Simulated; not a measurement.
# Mg2Ge2K2S7, a composed functional: a self-consistent calculation at fixed positions

Program: an electronic-structure code (development build), plane waves with its own PAW datasets. The cell is a crystal's, with a point defect. It was generated, and needn't be a real material.

## Input

Lengths are in Å, energies in eV and positions fractional. Keys for the starting density, mixing and convergence are left out.

```yaml
crystal:
  lattice:
    - [6.318075, -0.106028, 0.117699]
    - [-0.109541, 6.730566, -0.080199]
    - [-2.475668, -0.054811, 7.821952]
  atoms:
    - { symbol: Mg, position: [0.211757, 0.476462, 0.555147] }
    - { symbol: Mg, position: [0.80363, 0.951221, 0.462314] }
    - { symbol: Ge, position: [0.788788, 0.477247, 0.685747] }
    - { symbol: Ge, position: [0.210998, 0.986055, 0.312119] }
    - { symbol: K, position: [0.272394, 0.520815, 0.069534] }
    - { symbol: K, position: [0.721999, 0.010759, 0.914576] }
    - { symbol: S, position: [0.560615, 0.496906, 0.806936] }
    - { symbol: S, position: [0.026931, 0.751014, 0.70586] }
    - { symbol: S, position: [0.960536, 0.277585, 0.285246] }
    - { symbol: S, position: [0.954123, 0.281367, 0.694114] }
    - { symbol: S, position: [0.976891, 0.746575, 0.279367] }
    - { symbol: S, position: [0.528194, 0.586215, 0.443166] }
    - { symbol: S, position: [0.409272, 0.05188, 0.571464] }
kpoints:
  mp_grid: { grid: [3, 3, 3], shift: [0.5, 0.0, 0.5] }
magnetization:
  spin_polarized: false
scf:
  occupations: { method: fermi_dirac }
  lower_state_search: "off"
hamiltonian:
  pseudopotentials: { kind: paw }
  xc:
    exchange: { pbe: { weight: 1.0, kappa: 0.669, mu: 0.1578 } }
    correlation: lyp
basis:
  ecutwfc: 420
```

## Result

- Free energy: -21637.8249 eV per cell, -1664.4481 eV per atom (its zero depends on the PAW datasets)
- Energy extrapolated to zero smearing: -21637.7281 eV per cell
- Valence electrons: 108
- k-points at the start of the run: 14
- Spin: not polarised

Electrons near each atom are the smooth valence density's integral over a sphere (radii in Å: Mg 1.40, Ge 1.40, K 1.40, S 1.32). The spheres may overlap, only waves up to 11 Å⁻¹ are summed, and the values aren't ionic charges.

| Atom | Electrons |
|---|---|
| Mg 1 | 8.94 |
| Mg 2 | 8.79 |
| Ge 3 | 14.54 |
| Ge 4 | 13.17 |
| K 5 | 7.82 |
| K 6 | 7.82 |
| S 7 | 5.60 |
| S 8 | 5.36 |
| S 9 | 5.19 |
| S 10 | 6.27 |
| S 11 | 5.41 |
| S 12 | 5.30 |
| S 13 | 5.29 |

Long-wave Fourier components of the smooth valence density, as its integral over the cell times exp(-iG·r), in electrons:

| h k l | d, Å | Re | Im |
|---|---|---|---|
| 0 0 1 | 7.865 | -27.2 | 6.85 |
| 0 1 0 | 6.726 | -7.02 | 2.30 |
| 1 0 0 | 6.056 | 14.4 | 2.31 |
| 1 0 -1 | 5.635 | 15.5 | 6.03 |
| 0 1 -1 | 5.172 | -7.01 | 19.9 |
| 0 1 1 | 5.053 | 3.98 | -22.0 |
| 1 -1 0 | 4.589 | 1.57 | 1.53 |
| 1 1 0 | 4.417 | 4.74 | 1.05 |
| 1 -1 -1 | 4.361 | -4.32 | 14.7 |
| 1 1 -1 | 4.280 | 4.57 | 12.5 |
| 1 0 1 | 4.250 | -27.4 | -3.16 |
| 0 0 2 | 3.933 | -6.24 | -0.42 |
| 1 0 -2 | 3.833 | -9.52 | 0.58 |
| 1 -1 1 | 3.659 | -2.26 | -2.04 |

This state isn't known to be the ground state.
